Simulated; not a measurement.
# Hg3CdS2O8, PBE: a self-consistent calculation at fixed positions

Program: an electronic-structure code (development build), plane waves with its own PAW datasets. The cell is a crystal's, with a point defect. It was generated, and needn't be a real material.

## Input

Lengths are in Å, energies in eV and positions fractional. Keys for the starting density, mixing and convergence are left out.

```yaml
crystal:
  lattice:
    - [6.180377, 0.099565, 0.129916]
    - [0.070251, 4.386573, -0.083395]
    - [-0.070518, -0.161259, 8.027185]
  atoms:
    - { symbol: Hg, position: [0.188878, 0.049549, 0.980979] }
    - { symbol: Hg, position: [0.808993, 0.044234, 0.52132] }
    - { symbol: Cd, position: [0.816145, 0.951486, 0.019743] }
    - { symbol: Hg, position: [0.190237, 0.961556, 0.478515] }
    - { symbol: S, position: [0.500534, 0.564294, 0.25535] }
    - { symbol: S, position: [0.493371, 0.426631, 0.74928] }
    - { symbol: O, position: [0.690586, 0.390148, 0.260262] }
    - { symbol: O, position: [0.308034, 0.387927, 0.242907] }
    - { symbol: O, position: [0.302864, 0.60593, 0.748628] }
    - { symbol: O, position: [0.692507, 0.60843, 0.760393] }
    - { symbol: O, position: [0.50253, 0.772781, 0.108869] }
    - { symbol: O, position: [0.500067, 0.752618, 0.392985] }
    - { symbol: O, position: [0.497913, 0.229027, 0.889226] }
    - { symbol: O, position: [0.501028, 0.22404, 0.606818] }
kpoints:
  mp_grid: { grid: [3, 4, 3], shift: [0.0, 0.5, 0.5] }
magnetization:
  spin_polarized: false
scf:
  occupations: { method: fermi_dirac }
  lower_state_search: "off"
hamiltonian:
  pseudopotentials: { kind: paw }
  xc: pbe
basis:
  ecutwfc: 420
```

## Result

- Free energy: -56029.7034 eV per cell, -4002.1217 eV per atom (its zero depends on the PAW datasets)
- Energy extrapolated to zero smearing: -56029.7034 eV per cell
- Valence electrons: 140
- k-points at the start of the run: 18
- Spin: not polarised

Electrons near each atom are the smooth valence density's integral over a sphere (radii in Å: Hg 1.40, Cd 1.40, S 1.32, O 0.95). The spheres may overlap, only waves up to 11 Å⁻¹ are summed, and the values aren't ionic charges.

| Atom | Electrons |
|---|---|
| Hg 1 | 18.64 |
| Hg 2 | 18.65 |
| Cd 3 | 18.74 |
| Hg 4 | 18.63 |
| S 5 | 11.44 |
| S 6 | 11.08 |
| O 7 | 6.08 |
| O 8 | 5.98 |
| O 9 | 6.05 |
| O 10 | 5.91 |
| O 11 | 5.92 |
| O 12 | 6.18 |
| O 13 | 6.03 |
| O 14 | 6.08 |

Long-wave Fourier components of the smooth valence density, as its integral over the cell times exp(-iG·r), in electrons:

| h k l | d, Å | Re | Im |
|---|---|---|---|
| 0 0 1 | 8.022 | 0.19 | -0.06 |
| 1 0 0 | 6.179 | -12.9 | -0.18 |
| 1 0 1 | 4.927 | 1.06 | -0.02 |
| 1 0 -1 | 4.864 | 1.27 | -0.20 |
| 0 1 0 | 4.382 | 40.1 | -0.81 |
| 0 0 2 | 4.011 | 35.9 | 0.76 |
| 0 1 -1 | 3.912 | -3.92 | 0.61 |
| 0 1 1 | 3.783 | 5.08 | 0.97 |
| 1 1 0 | 3.630 | 28.2 | 0.75 |
| 1 -1 0 | 3.521 | 30.8 | 0.31 |
| 1 0 2 | 3.385 | 40.2 | 0.12 |
| 1 0 -2 | 3.344 | 17.1 | 1.39 |
| 1 1 -1 | 3.339 | -4.61 | 1.63 |
| 1 1 1 | 3.276 | -23.5 | 0.46 |

This state isn't known to be the ground state.
